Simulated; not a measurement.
# AlTiCu2, PBE: a self-consistent calculation at fixed positions

Program: an electronic-structure code (development build), plane waves with its own PAW datasets. The cell is strained, with displaced atoms. It was generated, and needn't be a real material.

## Input

Lengths are in Å, energies in eV and positions fractional. Keys for the starting density, mixing and convergence are left out.

```yaml
crystal:
  lattice:
    - [0.068189, 3.049175, 3.080904]
    - [3.027861, 0.076645, 3.072448]
    - [3.054378, 3.067235, 0.050128]
  atoms:
    - { symbol: Al, position: [0.023717, 0.006975, 0.047319] }
    - { symbol: Ti, position: [0.442881, 0.525702, 0.516972] }
    - { symbol: Cu, position: [0.27845, 0.216493, 0.311345] }
    - { symbol: Cu, position: [0.722428, 0.733673, 0.766994] }
kpoints:
  mp_grid: { grid: [5, 5, 5], shift: [0.0, 0.0, 0.0] }
magnetization:
  spin_polarized: false
scf:
  occupations: { method: cold, width: 0.0448 }
  lower_state_search: "off"
hamiltonian:
  pseudopotentials: { kind: paw }
  xc: pbe
basis:
  ecutwfc: 420
```

## Result

- Free energy: -16288.2367 eV per cell, -4072.0592 eV per atom (its zero depends on the PAW datasets)
- Energy extrapolated to zero smearing: -16288.2365 eV per cell
- Valence electrons: 53
- k-points at the start of the run: 63
- Spin: not polarised

Electrons near each atom are the smooth valence density's integral over a sphere (radii in Å: Al 1.40, Ti 1.40, Cu 1.40). The spheres may overlap, only waves up to 11 Å⁻¹ are summed, and the values aren't ionic charges.

| Atom | Electrons |
|---|---|
| Al 1 | 2.41 |
| Ti 2 | 11.03 |
| Cu 3 | 18.87 |
| Cu 4 | 18.89 |

Long-wave Fourier components of the smooth valence density, as the integral over the cell of the density times exp(-iG·r), in electrons:

| h k l | d, Å | Re | Im |
|---|---|---|---|
| 1 1 1 | 3.569 | 0.65 | -2.00 |
| 0 0 1 | 3.492 | -11.4 | 1.64 |
| 1 0 0 | 3.463 | -12.1 | -3.00 |
| 0 1 0 | 3.450 | -5.45 | 1.55 |
| 1 1 0 | 3.051 | -21.0 | -3.13 |
| 1 0 1 | 3.018 | -19.4 | 8.49 |
| 0 1 1 | 3.006 | -21.4 | 0.47 |
| 2 1 1 | 2.166 | 26.3 | 0.24 |
| 1 1 2 | 2.164 | 26.1 | -7.38 |
| 1 2 1 | 2.156 | 28.5 | 1.17 |
| 1 0 -1 | 2.127 | 27.5 | 8.02 |
| 0 1 -1 | 2.126 | 26.4 | 8.82 |
| 1 -1 0 | 2.097 | 26.8 | -1.11 |
| 2 2 1 | 1.857 | -12.2 | -1.65 |

This state isn't known to be the ground state.
